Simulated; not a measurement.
# Bi, a composed functional: a self-consistent calculation at fixed positions

Program: an electronic-structure code (development build), plane waves with its own PAW datasets. The cell is a known structure type with other elements put in, at an estimated volume. It was generated, and needn't be a real material.

## Input

Lengths are in Å, energies in eV and positions fractional. Keys for the starting density, mixing and convergence are left out.

```yaml
crystal:
  lattice:
    - [0.0, 2.517725, 2.517725]
    - [2.517725, 0.0, 2.517725]
    - [2.517725, 2.517725, 0.0]
  atoms:
    - { symbol: Bi, position: [0.0, 0.0, 0.0] }
kpoints:
  mp_grid: { grid: [6, 6, 6], shift: [0.0, 0.0, 0.0] }
magnetization:
  spin_polarized: false
scf:
  occupations: { method: fermi_dirac }
  lower_state_search: "off"
hamiltonian:
  pseudopotentials: { kind: paw }
  xc: { exchange: { pbe: 0.51, b88: 0.49 }, correlation: pbe }
basis:
  ecutwfc: 420
```

## Result

- Free energy: -12418.2504 eV per cell, -12418.2504 eV per atom (its zero depends on the PAW datasets)
- Energy extrapolated to zero smearing: -12418.2372 eV per cell
- Valence electrons: 15
- k-points at the start of the run: 16
- Spin: not polarised

Electrons near each atom are the smooth valence density's integral over a sphere (radii in Å: Bi 1.40). The spheres may overlap, only waves up to 11 Å⁻¹ are summed, and the values aren't ionic charges.

| Atom | Electrons |
|---|---|
| Bi 1 | 12.71 |

Long-wave Fourier components of the smooth valence density, as its integral over the cell times exp(-iG·r), in electrons:

| h k l | d, Å | Re | Im |
|---|---|---|---|
| 0 0 1 | 2.907 | 7.57 | 0.00 |
| 0 1 0 | 2.907 | 7.57 | 0.00 |
| 1 0 0 | 2.907 | 7.57 | 0.00 |
| 1 1 1 | 2.907 | 7.57 | 0.00 |
| 0 1 1 | 2.518 | 6.33 | 0.00 |
| 1 0 1 | 2.518 | 6.33 | 0.00 |
| 1 1 0 | 2.518 | 6.33 | 0.00 |
| 0 1 -1 | 1.780 | 3.47 | 0.00 |
| 1 0 -1 | 1.780 | 3.47 | 0.00 |
| 1 1 2 | 1.780 | 3.47 | 0.00 |
| 1 2 1 | 1.780 | 3.47 | 0.00 |
| 1 -1 0 | 1.780 | 3.47 | 0.00 |
| 2 1 1 | 1.780 | 3.47 | 0.00 |
| 0 1 2 | 1.518 | 2.28 | 0.00 |

This state isn't known to be the ground state.
